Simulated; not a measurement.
# AgHo, PBE: a self-consistent calculation at fixed positions

Program: an electronic-structure code (development build), plane waves with its own PAW datasets. The cell is a known structure type with other elements put in, at an estimated volume. It was generated, and needn't be a real material.

## Input

Lengths are in Å, energies in eV and positions fractional. Keys for the starting density, mixing and convergence are left out.

```yaml
crystal:
  lattice:
    - [3.492459, 0.0, 0.0]
    - [0.0, 3.492459, 0.0]
    - [0.0, 0.0, 3.492459]
  atoms:
    - { symbol: Ag, position: [0.5, 0.5, 0.5] }
    - { symbol: Ho, position: [0.0, 0.0, 0.0] }
kpoints:
  mp_grid: { grid: [5, 5, 5], shift: [0.5, 0.5, 0.5] }
magnetization:
  spin_polarized: false
scf:
  occupations: { method: cold, width: 0.0124 }
  lower_state_search: "off"
hamiltonian:
  pseudopotentials: { kind: paw }
  xc: pbe
basis:
  ecutwfc: 420
```

## Result

- Free energy: -18907.6294 eV per cell, -9453.8147 eV per atom (its zero depends on the PAW datasets)
- Energy extrapolated to zero smearing: -18907.6292 eV per cell
- Valence electrons: 40
- k-points at the start of the run: 10
- Spin: not polarised

Electrons near each atom are the smooth valence density's integral over a sphere (radii in Å: Ag 1.40, Ho 1.40). The spheres may overlap, only waves up to 11 Å⁻¹ are summed, and the values aren't ionic charges.

| Atom | Electrons |
|---|---|
| Ag 1 | 18.19 |
| Ho 2 | 19.04 |

Long-wave Fourier components of the smooth valence density, as its integral over the cell times exp(-iG·r), in electrons:

| h k l | d, Å | Re | Im |
|---|---|---|---|
| 0 0 1 | 3.493 | 0.97 | 0.00 |
| 0 1 0 | 3.493 | 0.97 | 0.00 |
| 1 0 0 | 3.493 | 0.97 | 0.00 |
| 0 1 1 | 2.470 | 22.4 | 0.00 |
| 0 1 -1 | 2.470 | 22.4 | 0.00 |
| 1 0 1 | 2.470 | 22.4 | 0.00 |
| 1 0 -1 | 2.470 | 22.4 | 0.00 |
| 1 1 0 | 2.470 | 22.4 | 0.00 |
| 1 -1 0 | 2.470 | 22.4 | 0.00 |
| 1 1 1 | 2.016 | 1.24 | 0.00 |
| 1 1 -1 | 2.016 | 1.24 | 0.00 |
| 1 -1 1 | 2.016 | 1.24 | 0.00 |
| 1 -1 -1 | 2.016 | 1.24 | 0.00 |
| 0 0 2 | 1.746 | 14.6 | 0.00 |

A later search on this cell and these settings reached a state 4.1 meV per atom lower, so the state above isn't the ground state.
